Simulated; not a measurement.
# O9C3Ca2Dy2, r2SCAN: a self-consistent calculation at fixed positions

Program: an electronic-structure code (development build), plane waves with its own PAW datasets. The cell is a known structure type with other elements put in, then strained and with its atoms displaced. It was generated, and needn't be a real material.

## Input

Lengths are in Å, energies in eV and positions fractional. Keys for the starting density, mixing and convergence are left out.

```yaml
crystal:
  lattice:
    - [-4.94895, 0.040595, 0.049938]
    - [0.009392, -5.469036, 3.563205]
    - [-0.080975, 5.439242, 3.516937]
  atoms:
    - { symbol: O, position: [0.499462, 0.881676, 0.274908] }
    - { symbol: O, position: [0.501768, 0.274347, 0.881416] }
    - { symbol: O, position: [0.274303, 0.873716, 0.567849] }
    - { symbol: O, position: [0.729621, 0.563964, 0.87559] }
    - { symbol: O, position: [0.728483, 0.873095, 0.562652] }
    - { symbol: O, position: [0.27852, 0.564534, 0.869948] }
    - { symbol: C, position: [0.495218, 0.87586, 0.463513] }
    - { symbol: C, position: [0.498698, 0.466096, 0.877896] }
    - { symbol: O, position: [0.000829, 0.040007, 0.041533] }
    - { symbol: O, position: [0.005743, 0.217539, 0.416106] }
    - { symbol: O, position: [0.001737, 0.415795, 0.21053] }
    - { symbol: C, position: [0.999899, 0.224316, 0.227398] }
    - { symbol: Ca, position: [0.995374, 0.213363, 0.779794] }
    - { symbol: Ca, position: [0.999163, 0.78436, 0.219857] }
    - { symbol: Dy, position: [0.504525, 0.928567, 0.92783] }
    - { symbol: Dy, position: [0.002398, 0.612221, 0.613227] }
kpoints:
  mp_grid: { grid: [4, 3, 3], shift: [0.0, 0.0, 0.0] }
magnetization:
  spin_polarized: false
scf:
  occupations: { method: gaussian, width: 0.0181 }
  lower_state_search: standard
hamiltonian:
  pseudopotentials: { kind: paw }
  xc: r2scan
basis:
  ecutwfc: 500
```

## Result

- Free energy: -30750.8262 eV per cell, -1921.9266 eV per atom (its zero depends on the PAW datasets)
- Energy extrapolated to zero smearing: -30750.8222 eV per cell
- Valence electrons: 126
- k-points at the start of the run: 19
- Spin: not polarised

Electrons near each atom are the smooth valence density's integral over a sphere (radii in Å: O 0.95, C 1.06, Ca 1.40, Dy 1.40). The spheres may overlap, only waves up to 11 Å⁻¹ are summed, and the values aren't ionic charges.

| Atom | Electrons |
|---|---|
| O 1 | 6.08 |
| O 2 | 6.04 |
| O 3 | 6.08 |
| O 4 | 6.03 |
| O 5 | 6.00 |
| O 6 | 6.06 |
| C 7 | 6.09 |
| C 8 | 6.05 |
| O 9 | 6.01 |
| O 10 | 6.08 |
| O 11 | 6.00 |
| C 12 | 6.08 |
| Ca 13 | 8.55 |
| Ca 14 | 8.55 |
| Dy 15 | 18.06 |
| Dy 16 | 18.22 |

Long-wave Fourier components of the smooth valence density, as its integral over the cell times exp(-iG·r), in electrons:

| h k l | d, Å | Re | Im |
|---|---|---|---|
| 0 1 0 | 5.962 | 8.13 | 18.1 |
| 0 0 1 | 5.914 | 7.79 | 18.2 |
| 0 1 -1 | 5.453 | 9.37 | -0.05 |
| 1 0 0 | 4.948 | 14.4 | 0.23 |
| 1 0 1 | 3.844 | -22.0 | -8.48 |
| 1 1 0 | 3.822 | -21.5 | -8.85 |
| 1 -1 0 | 3.792 | -21.3 | 9.78 |
| 1 0 -1 | 3.747 | -21.4 | 10.1 |
| 1 -1 1 | 3.695 | 11.1 | -0.41 |
| 1 1 -1 | 3.634 | 11.4 | -0.35 |
| 0 1 1 | 3.539 | 3.69 | -18.3 |
| 0 2 -1 | 3.245 | -1.05 | -3.17 |
| 0 1 -2 | 3.223 | -0.90 | 2.51 |
| 0 2 0 | 2.981 | 3.97 | 7.76 |

This state isn't known to be the ground state.
